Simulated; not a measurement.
# Mn2V4O8, r2SCAN: a self-consistent calculation at fixed positions

Program: an electronic-structure code (development build), plane waves with its own PAW datasets. The cell is a slab in vacuum. It was generated, and needn't be a real material.

## Input

Lengths are in Å, energies in eV and positions fractional. Keys for the starting density, mixing and convergence are left out.

```yaml
crystal:
  lattice:
    - [8.23668, 0.0, 0.0]
    - [-0.404247, -5.837659, 0.0]
    - [0.0, 0.0, 18.93927663]
  atoms:
    - { symbol: Mn, position: [0.115246, 0.142371, 0.46100276] }
    - { symbol: Mn, position: [0.356161, 0.605217, 0.47387196] }
    - { symbol: V, position: [0.753247, 0.383799, 0.46198262] }
    - { symbol: V, position: [0.752084, 0.835395, 0.46769026] }
    - { symbol: V, position: [0.989775, 0.591167, 0.53235972] }
    - { symbol: V, position: [0.477763, 0.14454, 0.54667946] }
    - { symbol: O, position: [0.502288, 0.882938, 0.46470408] }
    - { symbol: O, position: [0.965744, 0.377498, 0.44880278] }
    - { symbol: O, position: [0.724291, 0.087999, 0.53150951] }
    - { symbol: O, position: [0.764084, 0.610863, 0.52638128] }
    - { symbol: O, position: [0.511631, 0.356162, 0.45513102] }
    - { symbol: O, position: [0.979888, 0.839532, 0.45858991] }
    - { symbol: O, position: [0.223513, 0.577483, 0.55119722] }
    - { symbol: O, position: [0.236983, 0.102548, 0.54798279] }
kpoints:
  mp_grid: { grid: [3, 3, 1], shift: [0.0, 0.0, 0.0] }
magnetization:
  spin_polarized: false
scf:
  occupations: { method: fermi_dirac }
  lower_state_search: "off"
hamiltonian:
  pseudopotentials: { kind: paw }
  xc: r2scan
efield:
  axis: 3
  dipole_correction: true
basis:
  ecutwfc: 500
```

## Result

- Free energy: -24015.4459 eV per cell, -1715.3890 eV per atom (its zero depends on the PAW datasets)
- Energy extrapolated to zero smearing: -24015.0694 eV per cell
- Valence electrons: 130
- k-points at the start of the run: 5
- Spin: not polarised

Electrons near each atom are the smooth valence density's integral over a sphere (radii in Å: Mn 1.40, V 1.40, O 0.95). The spheres may overlap, only waves up to 11 Å⁻¹ are summed, and the values aren't ionic charges.

| Atom | Electrons |
|---|---|
| Mn 1 | 14.49 |
| Mn 2 | 14.64 |
| V 3 | 13.21 |
| V 4 | 13.18 |
| V 5 | 12.62 |
| V 6 | 11.94 |
| O 7 | 5.60 |
| O 8 | 5.78 |
| O 9 | 5.64 |
| O 10 | 5.92 |
| O 11 | 5.62 |
| O 12 | 5.69 |
| O 13 | 5.62 |
| O 14 | 5.56 |

Long-wave Fourier components of the smooth valence density, as its integral over the cell times exp(-iG·r), in electrons:

| h k l | d, Å | Re | Im |
|---|---|---|---|
| 0 0 1 | 18.939 | -125 | -5.94 |
| 0 0 2 | 9.470 | 110 | 11.3 |
| 1 0 0 | 8.217 | 3.17 | 4.95 |
| 1 0 1 | 7.538 | 0.65 | -7.22 |
| 1 0 -1 | 7.538 | -6.66 | -2.91 |
| 0 0 3 | 6.313 | -88.6 | -15.5 |
| 1 0 2 | 6.206 | -4.07 | 9.20 |
| 1 0 -2 | 6.206 | 9.14 | 1.51 |
| 0 1 0 | 5.838 | -7.66 | -2.64 |
| 0 1 1 | 5.579 | 7.57 | 3.29 |
| 0 1 -1 | 5.579 | 7.42 | 0.77 |
| 1 0 3 | 5.006 | 6.51 | -10.5 |
| 1 0 -3 | 5.006 | -10.2 | -0.95 |
| 0 1 2 | 4.969 | -7.20 | -2.57 |

This state isn't known to be the ground state.
